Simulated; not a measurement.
# Zr4Cu2Se8, r2SCAN: a self-consistent calculation at fixed positions

Program: an electronic-structure code (development build), plane waves with its own PAW datasets. The cell is a known structure type with other elements put in, then strained and with its atoms displaced. It was generated, and needn't be a real material.

## Input

Lengths are in Å, energies in eV and positions fractional. Keys for the starting density, mixing and convergence are left out.

```yaml
crystal:
  lattice:
    - [0.016447, 5.270764, 5.445202]
    - [5.398243, 0.025133, 5.436516]
    - [5.350514, 5.214349, 0.072861]
  atoms:
    - { symbol: Zr, position: [0.630498, 0.616921, 0.625329] }
    - { symbol: Zr, position: [0.118007, 0.627615, 0.621267] }
    - { symbol: Zr, position: [0.627387, 0.618815, 0.11532] }
    - { symbol: Zr, position: [0.611019, 0.123657, 0.629292] }
    - { symbol: Cu, position: [0.987909, 0.002273, 5.0e-06] }
    - { symbol: Cu, position: [0.240175, 0.243542, 0.25024] }
    - { symbol: Se, position: [0.374899, 0.379075, 0.372618] }
    - { symbol: Se, position: [0.363684, 0.878162, 0.871162] }
    - { symbol: Se, position: [0.373022, 0.378329, 0.866995] }
    - { symbol: Se, position: [0.865821, 0.366249, 0.882564] }
    - { symbol: Se, position: [0.878192, 0.376124, 0.376717] }
    - { symbol: Se, position: [0.876641, 0.879694, 0.86952] }
    - { symbol: Se, position: [0.382626, 0.877399, 0.372431] }
    - { symbol: Se, position: [0.868042, 0.865737, 0.378961] }
kpoints:
  mp_grid: { grid: [3, 3, 3], shift: [0.0, 0.5, 0.5] }
magnetization:
  spin_polarized: false
scf:
  occupations: { method: fermi_dirac }
  lower_state_search: "off"
hamiltonian:
  pseudopotentials: { kind: paw }
  xc: r2scan
basis:
  ecutwfc: 500
```

## Result

- Free energy: -73885.0701 eV per cell, -5277.5050 eV per atom (its zero depends on the PAW datasets)
- Energy extrapolated to zero smearing: -73884.9827 eV per cell
- Valence electrons: 214
- k-points at the start of the run: 14
- Spin: not polarised

Electrons near each atom are the smooth valence density's integral over a sphere (radii in Å: Zr 1.40, Cu 1.40, Se 1.40). The spheres may overlap, only waves up to 11 Å⁻¹ are summed, and the values aren't ionic charges.

| Atom | Electrons |
|---|---|
| Zr 1 | 10.10 |
| Zr 2 | 10.00 |
| Zr 3 | 10.01 |
| Zr 4 | 10.02 |
| Cu 5 | 18.95 |
| Cu 6 | 18.86 |
| Se 7 | 15.33 |
| Se 8 | 15.31 |
| Se 9 | 15.34 |
| Se 10 | 15.40 |
| Se 11 | 15.36 |
| Se 12 | 15.34 |
| Se 13 | 15.32 |
| Se 14 | 15.36 |

Long-wave Fourier components of the smooth valence density, as its integral over the cell times exp(-iG·r), in electrons:

| h k l | d, Å | Re | Im |
|---|---|---|---|
| 1 1 1 | 6.200 | 5.94 | 6.27 |
| 1 0 0 | 6.176 | 4.60 | -2.11 |
| 0 1 0 | 6.161 | 4.23 | -4.62 |
| 0 0 1 | 6.089 | 3.61 | -2.80 |
| 1 1 0 | 5.404 | -0.10 | -0.72 |
| 0 1 1 | 5.366 | 1.04 | -0.94 |
| 1 0 1 | 5.229 | 0.93 | 0.35 |
| 1 2 1 | 3.830 | 31.6 | 5.36 |
| 2 1 1 | 3.787 | 31.2 | 7.64 |
| 1 0 -1 | 3.785 | 31.6 | 2.17 |
| 1 -1 0 | 3.756 | 31.6 | -0.09 |
| 1 1 2 | 3.734 | 31.5 | 0.50 |
| 0 1 -1 | 3.729 | 31.7 | -2.38 |
| 2 2 1 | 3.269 | 30.4 | -23.8 |

This state isn't known to be the ground state.
